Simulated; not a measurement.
# PScCaO2H2, r2SCAN: a self-consistent calculation at fixed positions

Program: an electronic-structure code (development build), plane waves with its own PAW datasets. The cell is a stack of two films. It was generated, and needn't be a real material.

## Input

Lengths are in Å, energies in eV and positions fractional. Keys for the starting density, mixing and convergence are left out.

```yaml
crystal:
  lattice:
    - [3.745703, 0.006537, 0.00528]
    - [1.878513, 3.246004, 0.009602]
    - [0.011696, 0.01781, 8.300794]
  atoms:
    - { symbol: P, position: [0.315978, 0.446561, 0.098222] }
    - { symbol: Sc, position: [0.001275, 0.124633, 0.303599] }
    - { symbol: Ca, position: [0.330183, 0.79629, 0.591897] }
    - { symbol: O, position: [0.657768, 0.138153, 0.724284] }
    - { symbol: O, position: [0.02909, 0.426421, 0.460405] }
    - { symbol: H, position: [0.691967, 0.111635, 0.840328] }
    - { symbol: H, position: [0.028292, 0.432047, 0.932812] }
kpoints:
  mp_grid: { grid: [6, 6, 2], shift: [0.0, 0.5, 0.0] }
magnetization:
  spin_polarized: false
scf:
  occupations: { method: fermi_dirac }
  lower_state_search: "off"
hamiltonian:
  pseudopotentials: { kind: paw }
  xc: r2scan
basis:
  ecutwfc: 500
```

## Result

- Free energy: -5894.3193 eV per cell, -842.0456 eV per atom (its zero depends on the PAW datasets)
- Energy extrapolated to zero smearing: -5894.2898 eV per cell
- Valence electrons: 40
- k-points at the start of the run: 36
- Spin: not polarised

Electrons near each atom are the smooth valence density's integral over a sphere (radii in Å: P 1.39, Sc 1.40, Ca 1.40, O 0.95, H 0.66). The spheres may overlap, only waves up to 11 Å⁻¹ are summed, and the values aren't ionic charges.

| Atom | Electrons |
|---|---|
| P 1 | 4.36 |
| Sc 2 | 10.16 |
| Ca 3 | 8.55 |
| O 4 | 5.85 |
| O 5 | 5.79 |
| H 6 | 1.04 |
| H 7 | 0.53 |

Long-wave Fourier components of the smooth valence density, as its integral over the cell times exp(-iG·r), in electrons:

| h k l | d, Å | Re | Im |
|---|---|---|---|
| 0 0 1 | 8.301 | -12.4 | -1.57 |
| 0 0 2 | 4.150 | -2.60 | -2.60 |
| 1 1 0 | 3.248 | 5.29 | -3.36 |
| 0 1 0 | 3.243 | 3.15 | -6.16 |
| 1 0 0 | 3.239 | 5.61 | -3.69 |
| 1 1 1 | 3.030 | -7.08 | 7.23 |
| 0 1 1 | 3.025 | -5.16 | 0.35 |
| 1 1 -1 | 3.020 | 5.03 | 6.78 |
| 1 0 1 | 3.018 | -6.70 | -7.44 |
| 1 0 -1 | 3.017 | -1.25 | 13.9 |
| 0 1 -1 | 3.016 | 3.25 | -2.99 |
| 0 0 3 | 2.767 | 3.86 | 0.80 |
| 1 1 2 | 2.564 | -4.63 | -6.44 |
| 0 1 2 | 2.561 | -2.22 | 5.62 |

This state isn't known to be the ground state.
